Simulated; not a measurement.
# Sr2Cl4O8, PBE: a self-consistent calculation at fixed positions

Program: an electronic-structure code (development build), plane waves with its own PAW datasets. The cell is strained, with displaced atoms. It was generated, and needn't be a real material.

## Input

Lengths are in Å, energies in eV and positions fractional. Keys for the starting density, mixing and convergence are left out.

```yaml
crystal:
  lattice:
    - [5.870532, -0.235783, 0.010946]
    - [3.186665, -6.832394, -0.088653]
    - [-0.010944, -0.088261, -5.714315]
  atoms:
    - { symbol: Sr, position: [0.256798, 0.499839, 0.740604] }
    - { symbol: Sr, position: [0.753913, 0.50344, 0.245212] }
    - { symbol: Cl, position: [0.55875, 0.853311, 0.754374] }
    - { symbol: Cl, position: [0.912833, 0.142222, 0.73727] }
    - { symbol: Cl, position: [0.41503, 0.144272, 0.245603] }
    - { symbol: Cl, position: [0.06778, 0.838883, 0.233911] }
    - { symbol: O, position: [0.479233, 0.712568, 0.902527] }
    - { symbol: O, position: [0.017788, 0.284392, 0.924857] }
    - { symbol: O, position: [0.695521, 0.285978, 0.622049] }
    - { symbol: O, position: [0.806265, 0.720032, 0.582987] }
    - { symbol: O, position: [0.521112, 0.288626, 0.117417] }
    - { symbol: O, position: [0.004752, 0.694481, 0.086926] }
    - { symbol: O, position: [0.301318, 0.712416, 0.407245] }
    - { symbol: O, position: [0.194118, 0.295111, 0.404835] }
kpoints:
  mp_grid: { grid: [4, 3, 3], shift: [0.5, 0.0, 0.0] }
magnetization:
  spin_polarized: false
scf:
  occupations: { method: fermi_dirac }
  lower_state_search: "off"
hamiltonian:
  pseudopotentials: { kind: paw }
  xc: pbe
basis:
  ecutwfc: 420
```

## Result

- Free energy: -15935.8042 eV per cell, -1138.2717 eV per atom (its zero depends on the PAW datasets)
- Energy extrapolated to zero smearing: -15935.8041 eV per cell
- Valence electrons: 96
- k-points at the start of the run: 18
- Spin: not polarised

Electrons near each atom are the smooth valence density's integral over a sphere (radii in Å: Sr 1.40, Cl 1.28, O 0.95). The spheres may overlap, only waves up to 11 Å⁻¹ are summed, and the values aren't ionic charges.

| Atom | Electrons |
|---|---|
| Sr 1 | 8.06 |
| Sr 2 | 8.06 |
| Cl 3 | 7.06 |
| Cl 4 | 7.60 |
| Cl 5 | 7.10 |
| Cl 6 | 7.35 |
| O 7 | 5.77 |
| O 8 | 5.54 |
| O 9 | 6.09 |
| O 10 | 5.65 |
| O 11 | 5.68 |
| O 12 | 5.80 |
| O 13 | 5.77 |
| O 14 | 5.77 |

Long-wave Fourier components of the smooth valence density, as its integral over the cell times exp(-iG·r), in electrons:

| h k l | d, Å | Re | Im |
|---|---|---|---|
| 0 1 0 | 6.697 | -13.4 | 0.51 |
| 0 0 1 | 5.713 | 0.58 | -0.48 |
| 1 1 0 | 5.526 | 0.39 | 0.96 |
| 1 0 0 | 5.220 | 0.08 | -1.07 |
| 0 1 1 | 4.411 | -0.36 | 0.94 |
| 0 1 -1 | 4.284 | 0.03 | -1.42 |
| 1 1 1 | 3.986 | 5.53 | 1.01 |
| 1 1 -1 | 3.958 | -4.39 | -3.51 |
| 1 0 -1 | 3.885 | 6.16 | 1.04 |
| 1 0 1 | 3.822 | -4.99 | -1.21 |
| 1 2 0 | 3.692 | -0.37 | -0.64 |
| 1 -1 0 | 3.425 | -1.62 | 0.57 |
| 0 2 0 | 3.348 | -26.8 | -0.77 |
| 1 2 1 | 3.131 | 26.9 | 1.21 |

This state isn't known to be the ground state.
